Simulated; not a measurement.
# Ta2CBi2IO4Lu, r2SCAN: a self-consistent calculation at fixed positions

Program: an electronic-structure code (development build), plane waves with its own PAW datasets. The cell is a stack of two films. It was generated, and needn't be a real material.

## Input

Lengths are in Å, energies in eV and positions fractional. Keys for the starting density, mixing and convergence are left out.

```yaml
crystal:
  lattice:
    - [3.489111, -0.023312, -0.036612]
    - [-0.798422, 3.424514, -0.01003]
    - [-0.17395, -0.091843, 16.913379]
  atoms:
    - { symbol: Ta, position: [0.490814, 0.362756, 0.162509] }
    - { symbol: Ta, position: [0.815889, 0.019413, 0.055538] }
    - { symbol: C, position: [0.156108, 0.663086, 0.112565] }
    - { symbol: Bi, position: [0.597345, 0.195196, 0.339757] }
    - { symbol: Bi, position: [0.650984, 0.209301, 0.729642] }
    - { symbol: I, position: [0.100076, 0.690621, 0.910607] }
    - { symbol: O, position: [0.60121, 0.707282, 0.424093] }
    - { symbol: O, position: [0.138566, 0.223411, 0.433334] }
    - { symbol: O, position: [0.598645, 0.755365, 0.639086] }
    - { symbol: O, position: [0.119852, 0.220531, 0.635885] }
    - { symbol: Lu, position: [0.102635, 0.712037, 0.532151] }
kpoints:
  mp_grid: { grid: [5, 5, 1], shift: [0.5, 0.0, 0.0] }
magnetization:
  spin_polarized: false
scf:
  occupations: { method: fermi_dirac, width: 0.0882 }
  lower_state_search: "off"
hamiltonian:
  pseudopotentials: { kind: paw }
  xc: r2scan
basis:
  ecutwfc: 500
```

## Result

- Free energy: -69503.5145 eV per cell, -6318.5013 eV per atom (its zero depends on the PAW datasets)
- Energy extrapolated to zero smearing: -69503.4394 eV per cell
- Valence electrons: 126
- k-points at the start of the run: 13
- Spin: not polarised

Electrons near each atom are the smooth valence density's integral over a sphere (radii in Å: Ta 1.40, C 1.06, Bi 1.40, I 1.40, O 0.95, Lu 1.40). The spheres may overlap, only waves up to 11 Å⁻¹ are summed, and the values aren't ionic charges.

| Atom | Electrons |
|---|---|
| Ta 1 | 11.46 |
| Ta 2 | 11.21 |
| C 3 | 3.93 |
| Bi 4 | 12.74 |
| Bi 5 | 12.68 |
| I 6 | 15.15 |
| O 7 | 5.62 |
| O 8 | 5.61 |
| O 9 | 5.60 |
| O 10 | 5.59 |
| Lu 11 | 22.70 |

Long-wave Fourier components of the smooth valence density, as its integral over the cell times exp(-iG·r), in electrons:

| h k l | d, Å | Re | Im |
|---|---|---|---|
| 0 0 1 | 16.910 | -16.6 | 2.15 |
| 0 0 2 | 8.455 | 19.1 | -10.4 |
| 0 0 3 | 5.637 | -3.20 | -3.74 |
| 0 0 4 | 4.228 | -10.8 | 3.36 |
| 0 1 0 | 3.419 | -1.51 | 7.12 |
| 1 0 0 | 3.392 | 7.32 | -2.68 |
| 0 0 5 | 3.382 | -20.0 | 18.7 |
| 0 1 -1 | 3.358 | 13.1 | -5.22 |
| 0 1 1 | 3.344 | -9.23 | -4.86 |
| 1 0 -1 | 3.341 | -5.04 | -5.80 |
| 1 0 1 | 3.311 | 1.97 | 20.3 |
| 0 1 -2 | 3.182 | -1.50 | 33.1 |
| 1 0 -2 | 3.173 | 29.5 | -17.1 |
| 0 1 2 | 3.158 | -2.43 | 32.2 |

This state isn't known to be the ground state.
